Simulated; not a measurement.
# O2C4SH8, r2SCAN: a self-consistent calculation at fixed positions

Program: an electronic-structure code (development build), plane waves with its own PAW datasets. The system is an isolated atom, molecule or cluster in a periodic box.

## Input

Lengths are in Å, energies in eV and positions fractional. Keys for the starting density, mixing and convergence are left out.

```yaml
crystal:
  lattice:
    - [12.934907, 0.0, 0.0]
    - [0.0, 15.781675, 0.0]
    - [0.0, 0.0, 14.9233]
  atoms:
    - { symbol: O, position: [0.422617443, 0.570017368, 0.514044427] }
    - { symbol: C, position: [0.513519351, 0.531392687, 0.478801286] }
    - { symbol: C, position: [0.447901467, 0.598639747, 0.600479739] }
    - { symbol: S, position: [0.520161576, 0.420609686, 0.49931336] }
    - { symbol: C, position: [0.460270354, 0.385634727, 0.390129841] }
    - { symbol: O, position: [0.600710869, 0.571971569, 0.520844062] }
    - { symbol: C, position: [0.568613075, 0.605017059, 0.60422033] }
    - { symbol: H, position: [0.514567578, 0.540045957, 0.409780383] }
    - { symbol: H, position: [0.427398608, 0.56331631, 0.653912488] }
    - { symbol: H, position: [0.418193063, 0.666547937, 0.606892977] }
    - { symbol: H, position: [0.399289131, 0.433728774, 0.371831214] }
    - { symbol: H, position: [0.423991817, 0.32726362, 0.403955689] }
    - { symbol: H, position: [0.52211915, 0.383376804, 0.346087512] }
    - { symbol: H, position: [0.598403084, 0.67273638, 0.602556398] }
    - { symbol: H, position: [0.596761814, 0.573093837, 0.651921172] }
kpoints:
  mp_grid: { grid: [1, 1, 1], shift: [0.0, 0.0, 0.0] }
magnetization:
  spin_polarized: false
scf:
  occupations: { method: fixed }
  lower_state_search: "off"
hamiltonian:
  pseudopotentials: { kind: paw }
  xc: r2scan
basis:
  ecutwfc: 500
```

## Result

- Free energy: -3174.7334 eV per cell, -211.6489 eV per atom (its zero depends on the PAW datasets)
- Valence electrons: 42
- k-points at the start of the run: 1
- Spin: not polarised

Electrons near each atom are the smooth valence density's integral over a sphere (radii in Å: O 0.95, C 1.06, S 1.32, H 0.66). The spheres may overlap, only waves up to 11 Å⁻¹ are summed, and the values aren't ionic charges.

| Atom | Electrons |
|---|---|
| O 1 | 6.00 |
| C 2 | 4.87 |
| C 3 | 4.84 |
| S 4 | 5.68 |
| C 5 | 4.50 |
| O 6 | 5.98 |
| C 7 | 4.91 |
| H 8 | 0.96 |
| H 9 | 1.00 |
| H 10 | 0.83 |
| H 11 | 0.83 |
| H 12 | 0.92 |
| H 13 | 0.95 |
| H 14 | 0.84 |
| H 15 | 1.11 |

Long-wave Fourier components of the smooth valence density, as its integral over the cell times exp(-iG·r), in electrons:

| h k l | d, Å | Re | Im |
|---|---|---|---|
| 0 1 0 | 15.782 | -34.7 | 6.02 |
| 0 0 1 | 14.923 | -36.4 | 3.17 |
| 1 0 0 | 12.935 | -37.3 | 0.66 |
| 0 1 1 | 10.843 | 22.8 | -7.95 |
| 0 1 -1 | 10.843 | 37.9 | -2.91 |
| 1 1 0 | 10.004 | 29.2 | -5.44 |
| 1 -1 0 | 10.004 | 32.5 | 3.98 |
| 1 0 1 | 9.774 | 30.6 | -3.31 |
| 1 0 -1 | 9.774 | 33.9 | 1.56 |
| 1 1 1 | 8.310 | -17.8 | 7.43 |
| 1 1 -1 | 8.310 | -33.5 | 2.87 |
| 1 -1 1 | 8.310 | -33.7 | -1.76 |
| 1 -1 -1 | 8.310 | -22.7 | -4.98 |
| 0 2 0 | 7.891 | 17.3 | -10.2 |

This state isn't known to be the ground state.
